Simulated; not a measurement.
# Br4N4Hf4, r2SCAN: a self-consistent calculation at fixed positions

Program: an electronic-structure code (development build), plane waves with its own PAW datasets. The cell is a slab in vacuum. It was generated, and needn't be a real material.

## Input

Lengths are in Å, energies in eV and positions fractional. Keys for the starting density, mixing and convergence are left out.

```yaml
crystal:
  lattice:
    - [4.15969, 0.0, 0.0]
    - [0.00056, 3.600933, 0.0]
    - [0.0, 0.0, 31.61829232]
  atoms:
    - { symbol: Br, position: [0.262453, 0.239687, 0.45529163] }
    - { symbol: Br, position: [0.247121, 0.232548, 0.73116828] }
    - { symbol: Br, position: [0.752168, 0.758979, 0.26883172] }
    - { symbol: Br, position: [0.740814, 0.752737, 0.54644739] }
    - { symbol: "N", position: [0.245395, 0.263614, 0.35045567] }
    - { symbol: "N", position: [0.243357, 0.250801, 0.62641427] }
    - { symbol: "N", position: [0.744968, 0.741749, 0.37288587] }
    - { symbol: "N", position: [0.748812, 0.747009, 0.64950418] }
    - { symbol: Hf, position: [0.249341, 0.766261, 0.38711597] }
    - { symbol: Hf, position: [0.248988, 0.755799, 0.66791955] }
    - { symbol: Hf, position: [0.742377, 0.253917, 0.33356623] }
    - { symbol: Hf, position: [0.729559, 0.256847, 0.61089916] }
kpoints:
  mp_grid: { grid: [4, 5, 1], shift: [0.5, 0.5, 0.0] }
magnetization:
  spin_polarized: false
scf:
  occupations: { method: fermi_dirac, width: 0.0255 }
  lower_state_search: "off"
hamiltonian:
  pseudopotentials: { kind: paw }
  xc: r2scan
efield:
  axis: 3
  dipole_correction: true
basis:
  ecutwfc: 500
```

## Result

- Free energy: -75665.4282 eV per cell, -6305.4523 eV per atom (its zero depends on the PAW datasets)
- Energy extrapolated to zero smearing: -75665.4282 eV per cell
- Valence electrons: 152
- k-points at the start of the run: 10
- Spin: not polarised

Electrons near each atom are the smooth valence density's integral over a sphere (radii in Å: Br 1.40, N 1.02, Hf 1.40). The spheres may overlap, only waves up to 11 Å⁻¹ are summed, and the values aren't ionic charges.

| Atom | Electrons |
|---|---|
| Br 1 | 6.11 |
| Br 2 | 6.18 |
| Br 3 | 6.16 |
| Br 4 | 6.16 |
| N 5 | 5.09 |
| N 6 | 5.03 |
| N 7 | 5.07 |
| N 8 | 5.05 |
| Hf 9 | 24.18 |
| Hf 10 | 24.07 |
| Hf 11 | 24.13 |
| Hf 12 | 24.16 |

Long-wave Fourier components of the smooth valence density, as the integral over the cell of the density times exp(-iG·r), in electrons:

| h k l | d, Å | Re | Im |
|---|---|---|---|
| 0 0 1 | 31.618 | -93.0 | -0.06 |
| 0 0 2 | 15.809 | -22.4 | 0.20 |
| 0 0 3 | 10.539 | 87.6 | -0.01 |
| 0 0 4 | 7.905 | -70.5 | -0.88 |
| 0 0 5 | 6.324 | 17.8 | 1.96 |
| 0 0 6 | 5.270 | 21.7 | -1.91 |
| 0 0 7 | 4.517 | -33.2 | -0.01 |
| 1 0 0 | 4.160 | -3.73 | -0.17 |
| 1 0 1 | 4.124 | 17.3 | -0.82 |
| 1 0 -1 | 4.124 | -11.6 | 0.46 |
| 1 0 2 | 4.023 | 6.39 | 2.19 |
| 1 0 -2 | 4.023 | -7.73 | -0.75 |
| 0 0 8 | 3.952 | 21.2 | 2.76 |
| 1 0 3 | 3.869 | -46.7 | -2.66 |

This state isn't known to be the ground state.
